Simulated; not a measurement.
# SF2, a composed functional: a self-consistent calculation at fixed positions

Program: an electronic-structure code (development build), plane waves with its own PAW datasets. The system is an isolated atom, molecule or cluster in a periodic box.

## Input

Lengths are in Å, energies in eV and positions fractional. Keys for the starting density, mixing and convergence are left out.

```yaml
crystal:
  lattice:
    - [14.149912, 0.0, 0.0]
    - [0.0, 14.149912, 0.0]
    - [0.0, 0.0, 14.149912]
  atoms:
    - { symbol: S, position: [0.5, 0.5, 0.5] }
    - { symbol: F, position: [0.5, 0.5, 0.604037419] }
    - { symbol: F, position: [0.5, 0.5, 0.395962581] }
kpoints:
  mp_grid: { grid: [1, 1, 1], shift: [0, 0, 0] }
magnetization:
  spin_polarized: false
scf:
  occupations: { method: methfessel_paxton, width: 0.1042 }
hamiltonian:
  pseudopotentials: { kind: paw }
  xc:
    exchange: pbe
    correlation: pbe
    exx: [{ coeff: 0.313, omega: 1.005 }, { coeff: 0.135 }]
basis:
  ecutwfc: 420
```

## Result

- Free energy: -2511.9846 eV per cell, -837.3282 eV per atom (its zero depends on the PAW datasets)
- Valence electrons: 20
- k-points at the start of the run: 1
- Spin: not polarised

Electrons near each atom are the smooth valence density's integral over a sphere (radii in Å: S 1.32, F 0.96). The spheres may overlap, only waves up to 11 Å⁻¹ are summed, and the values aren't ionic charges.

| Atom | Electrons |
|---|---|
| S 1 | 7.91 |
| F 2 | 6.92 |
| F 3 | 6.92 |

Long-wave Fourier components of the smooth valence density, as its integral over the cell times exp(-iG·r), in electrons:

| h k l | d, Å | Re | Im |
|---|---|---|---|
| 0 0 1 | 14.150 | -16.7 | 0.00 |
| 0 1 0 | 14.150 | -19.6 | 0.00 |
| 1 0 0 | 14.150 | -19.6 | 0.00 |
| 0 1 1 | 10.005 | 16.3 | 0.00 |
| 0 1 -1 | 10.005 | 16.3 | 0.00 |
| 1 0 1 | 10.005 | 16.3 | 0.00 |
| 1 0 -1 | 10.005 | 16.3 | 0.00 |
| 1 1 0 | 10.005 | 19.2 | 0.00 |
| 1 -1 0 | 10.005 | 19.2 | 0.00 |
| 1 1 1 | 8.169 | -16.0 | 0.00 |
| 1 1 -1 | 8.169 | -16.0 | 0.00 |
| 1 -1 1 | 8.169 | -16.0 | 0.00 |
| 1 -1 -1 | 8.169 | -16.0 | 0.00 |
| 0 0 2 | 7.075 | 8.46 | 0.00 |

This state isn't known to be the ground state.
